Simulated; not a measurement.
# HfGa, a composed functional with spin-orbit coupling: a self-consistent calculation at fixed positions

Program: an electronic-structure code (development build), plane waves with its own PAW datasets. The cell is a known structure type with other elements put in, then strained and with its atoms displaced. It was generated, and needn't be a real material.

## Input

Lengths are in Å, energies in eV and positions fractional. Keys for the starting density, mixing and convergence are left out.

```yaml
crystal:
  lattice:
    - [0.051747, 2.626044, 2.684091]
    - [2.798282, -0.043274, 2.779112]
    - [2.654592, 2.577376, 0.100416]
  atoms:
    - { symbol: Hf, position: [0.425904, 0.559779, 0.548006] }
    - { symbol: Ga, position: [0.00565, 0.054476, 0.965403] }
kpoints:
  mp_grid: { grid: [4, 3, 4], shift: [0, 0, 0] }
magnetization:
  noncollinear: true
  spin_orbit: true
scf:
  occupations: { method: fermi_dirac }
hamiltonian:
  pseudopotentials: { kind: paw_fr }
  xc:
    exchange: pbe
    correlation: pbe
    exx: { coeff: 0.458, omega: 0.298 }
basis:
  ecutwfc: 420
```

## Result

The hybrid ran on the mesh above. Its free energy and density were then corrected to a 6×6×6 mesh, by adding the change that a PBE run showed between the two meshes.

- Free energy: -19492.7066 eV per cell, -9746.3533 eV per atom (its zero depends on the PAW datasets)
- Valence electrons: 39
- k-points at the start of the run: 26
- Spin: spinor wavefunctions, with every site's spin moment under 0.01 μB

Electrons near each atom are the smooth valence density's integral over a sphere (radii in Å: Hf 1.40, Ga 1.40). The spheres may overlap, only waves up to 11 Å⁻¹ are summed, and the values aren't ionic charges.

| Atom | Electrons |
|---|---|
| Hf 1 | 24.01 |
| Ga 2 | 12.59 |

Long-wave Fourier components of the smooth valence density, as its integral over the cell times exp(-iG·r), in electrons:

| h k l | d, Å | Re | Im |
|---|---|---|---|
| 0 1 0 | 3.186 | -7.86 | 3.44 |
| 1 1 1 | 3.118 | -8.15 | 2.24 |
| 1 0 0 | 3.043 | -6.40 | -8.20 |
| 0 0 1 | 2.969 | -7.53 | 7.10 |
| 0 1 1 | 2.694 | 21.0 | -11.1 |
| 1 1 0 | 2.676 | 23.8 | -1.74 |
| 1 0 1 | 2.622 | 23.7 | 4.07 |
| 1 2 1 | 1.972 | 15.9 | -9.91 |
| 1 -1 0 | 1.913 | 14.0 | 10.6 |
| 2 1 1 | 1.877 | 17.3 | 1.54 |
| 0 1 -1 | 1.869 | 16.7 | -4.30 |
| 1 1 2 | 1.847 | 16.1 | -5.03 |
| 1 0 -1 | 1.833 | 14.2 | 5.96 |
| 0 2 1 | 1.669 | 0.54 | 5.61 |

This state isn't known to be the ground state.
